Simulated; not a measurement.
# Te2Rh2, PBE: a self-consistent calculation at fixed positions

Program: an electronic-structure code (development build), plane waves with its own PAW datasets. The cell is strained, with displaced atoms. It was generated, and needn't be a real material.

## Input

Lengths are in Å, energies in eV and positions fractional. Keys for the starting density, mixing and convergence are left out.

```yaml
crystal:
  lattice:
    - [2.104175, 3.589773, 0.001034]
    - [-2.005704, 3.532921, -0.058344]
    - [0.08423, -0.046937, 5.773647]
  atoms:
    - { symbol: Te, position: [0.321116, 0.35969, 0.261369] }
    - { symbol: Te, position: [0.652935, 0.714284, 0.743095] }
    - { symbol: Rh, position: [0.950331, 0.98514, 0.003954] }
    - { symbol: Rh, position: [0.045384, 0.033911, 0.49644] }
kpoints:
  mp_grid: { grid: [5, 5, 3], shift: [0.0, 0.5, 0.0] }
magnetization:
  spin_polarized: false
scf:
  occupations: { method: fermi_dirac }
  lower_state_search: "off"
hamiltonian:
  pseudopotentials: { kind: paw }
  xc: pbe
basis:
  ecutwfc: 420
```

## Result

- Free energy: -26766.6711 eV per cell, -6691.6678 eV per atom (its zero depends on the PAW datasets)
- Energy extrapolated to zero smearing: -26766.6302 eV per cell
- Valence electrons: 66
- k-points at the start of the run: 38
- Spin: not polarised

Electrons near each atom are the smooth valence density's integral over a sphere (radii in Å: Te 1.40, Rh 1.40). The spheres may overlap, only waves up to 11 Å⁻¹ are summed, and the values aren't ionic charges.

| Atom | Electrons |
|---|---|
| Te 1 | 14.15 |
| Te 2 | 14.15 |
| Rh 3 | 16.27 |
| Rh 4 | 16.34 |

Long-wave Fourier components of the smooth valence density, as its integral over the cell times exp(-iG·r), in electrons:

| h k l | d, Å | Re | Im |
|---|---|---|---|
| 0 0 1 | 5.771 | -1.54 | -0.68 |
| 1 0 0 | 3.602 | 12.6 | -0.57 |
| 1 1 0 | 3.560 | 10.1 | 0.77 |
| 0 1 0 | 3.515 | 14.7 | 0.75 |
| 1 0 1 | 3.079 | -15.9 | 4.94 |
| 1 1 -1 | 3.053 | -14.6 | 12.1 |
| 0 1 -1 | 3.048 | 17.2 | 0.08 |
| 1 0 -1 | 3.032 | 16.6 | 8.51 |
| 1 1 1 | 3.007 | 16.3 | 6.35 |
| 0 1 1 | 2.959 | -15.4 | 6.67 |
| 0 0 2 | 2.886 | 2.88 | 0.47 |
| 1 0 2 | 2.271 | 23.9 | 0.63 |
| 0 1 -2 | 2.268 | 20.2 | -1.84 |
| 1 1 -2 | 2.260 | 22.8 | -1.69 |

This state isn't known to be the ground state.
